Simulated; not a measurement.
# YNaS2, revPBE with spin-orbit coupling: a self-consistent calculation at fixed positions

Program: an electronic-structure code (development build), plane waves with its own PAW datasets. The cell matches entry 2019542 of the Crystallography Open Database, at 1.016 times its volume per atom.

## Input

Lengths are in Å, energies in eV and positions fractional. Keys for the starting density, mixing and convergence are left out.

```yaml
crystal:
  lattice:
    - [1.99080285, 1.14939156, 6.65778883]
    - [-1.99080285, 1.14939156, 6.65778883]
    - [0.0, -2.29878313, 6.65778883]
  atoms:
    - { symbol: "Y", position: [0.5, 0.5, 0.5] }
    - { symbol: Na, position: [0.0, 0.0, 0.0] }
    - { symbol: S, position: [0.2426, 0.2426, 0.2426] }
    - { symbol: S, position: [0.7574, 0.7574, 0.7574] }
kpoints:
  mp_grid: { grid: [5, 5, 5], shift: [0.5, 0.5, 0.5] }
magnetization:
  noncollinear: true
  spin_orbit: true
scf:
  occupations: { method: fermi_dirac, width: 0.0462 }
hamiltonian:
  pseudopotentials: { kind: paw_fr }
  xc: revpbe
basis:
  ecutwfc: 420
```

## Result

- Free energy: -7159.2019 eV per cell, -1789.8005 eV per atom (its zero depends on the PAW datasets)
- Energy extrapolated to zero smearing: -7159.2019 eV per cell
- Valence electrons: 32
- k-points at the start of the run: 19
- Spin: spinor wavefunctions, with every site's spin moment under 0.01 μB

Electrons near each atom are the smooth valence density's integral over a sphere (radii in Å: Y 1.40, Na 1.40, S 1.32). The spheres may overlap, only waves up to 11 Å⁻¹ are summed, and the values aren't ionic charges.

| Atom | Electrons |
|---|---|
| Y 1 | 8.82 |
| Na 2 | 8.24 |
| S 3 | 5.42 |
| S 4 | 5.42 |

Long-wave Fourier components of the smooth valence density, as its integral over the cell times exp(-iG·r), in electrons:

| h k l | d, Å | Re | Im |
|---|---|---|---|
| 1 1 1 | 6.658 | -2.28 | 0.00 |
| 0 0 1 | 3.398 | 1.36 | 0.00 |
| 0 1 0 | 3.398 | 1.36 | 0.00 |
| 1 0 0 | 3.398 | 1.36 | 0.00 |
| 2 2 2 | 3.329 | 6.66 | 0.00 |
| 1 1 0 | 3.259 | 6.41 | 0.00 |
| 0 1 1 | 3.259 | 6.41 | 0.00 |
| 1 0 1 | 3.259 | 6.41 | 0.00 |
| 1 1 2 | 2.837 | 16.2 | 0.00 |
| 1 2 1 | 2.837 | 16.2 | 0.00 |
| 2 1 1 | 2.837 | 16.2 | 0.00 |
| 2 2 1 | 2.610 | 2.82 | 0.00 |
| 1 2 2 | 2.610 | 2.82 | 0.00 |
| 2 1 2 | 2.610 | 2.82 | 0.00 |

This state isn't known to be the ground state.
